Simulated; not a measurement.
# RbF3Ta, r2SCAN: a self-consistent calculation at fixed positions

Program: an electronic-structure code (development build), plane waves with its own PAW datasets. The cell is a known structure type with other elements put in, then strained and with its atoms displaced. It was generated, and needn't be a real material.

## Input

Lengths are in Å, energies in eV and positions fractional. Keys for the starting density, mixing and convergence are left out.

```yaml
crystal:
  lattice:
    - [4.317888, 3.9e-05, -7.0e-06]
    - [3.9e-05, 4.317686, -0.000126]
    - [-7.0e-06, -0.000126, 4.317696]
  atoms:
    - { symbol: Rb, position: [0.99211, 0.980575, 0.020833] }
    - { symbol: F, position: [0.52758, 0.489268, 0.033468] }
    - { symbol: F, position: [0.029371, 0.537278, 0.492003] }
    - { symbol: F, position: [0.498969, 0.030301, 0.491518] }
    - { symbol: Ta, position: [0.539537, 0.467086, 0.523749] }
kpoints:
  mp_grid: { grid: [4, 4, 4], shift: [0.5, 0.5, 0.5] }
magnetization:
  spin_polarized: false
scf:
  occupations: { method: gaussian, width: 0.0469 }
  lower_state_search: "off"
hamiltonian:
  pseudopotentials: { kind: paw }
  xc: r2scan
basis:
  ecutwfc: 500
```

## Result

- Free energy: -15652.1770 eV per cell, -3130.4354 eV per atom (its zero depends on the PAW datasets)
- Energy extrapolated to zero smearing: -15652.1704 eV per cell
- Valence electrons: 43
- k-points at the start of the run: 32
- Spin: not polarised

Electrons near each atom are the smooth valence density's integral over a sphere (radii in Å: Rb 1.40, F 0.96, Ta 1.40). The spheres may overlap, only waves up to 11 Å⁻¹ are summed, and the values aren't ionic charges.

| Atom | Electrons |
|---|---|
| Rb 1 | 7.49 |
| F 2 | 6.76 |
| F 3 | 6.75 |
| F 4 | 6.80 |
| Ta 5 | 11.46 |

Long-wave Fourier components of the smooth valence density, as its integral over the cell times exp(-iG·r), in electrons:

| h k l | d, Å | Re | Im |
|---|---|---|---|
| 1 0 0 | 4.318 | -9.05 | 2.41 |
| 0 0 1 | 4.318 | -9.39 | -1.36 |
| 0 1 0 | 4.318 | -9.23 | -1.30 |
| 1 1 0 | 3.053 | 6.03 | 3.13 |
| 0 1 -1 | 3.053 | 5.05 | 1.71 |
| 1 0 -1 | 3.053 | 5.48 | 0.92 |
| 1 0 1 | 3.053 | 5.33 | 0.19 |
| 1 -1 0 | 3.053 | 4.68 | -5.97 |
| 0 1 1 | 3.053 | 5.53 | 0.89 |
| 1 1 -1 | 2.493 | 11.7 | -2.52 |
| 1 -1 1 | 2.493 | 12.7 | 1.94 |
| 1 1 1 | 2.493 | 11.9 | -2.79 |
| 1 -1 -1 | 2.493 | 12.7 | 2.37 |
| 2 0 0 | 2.159 | 18.2 | -4.67 |

This state isn't known to be the ground state.
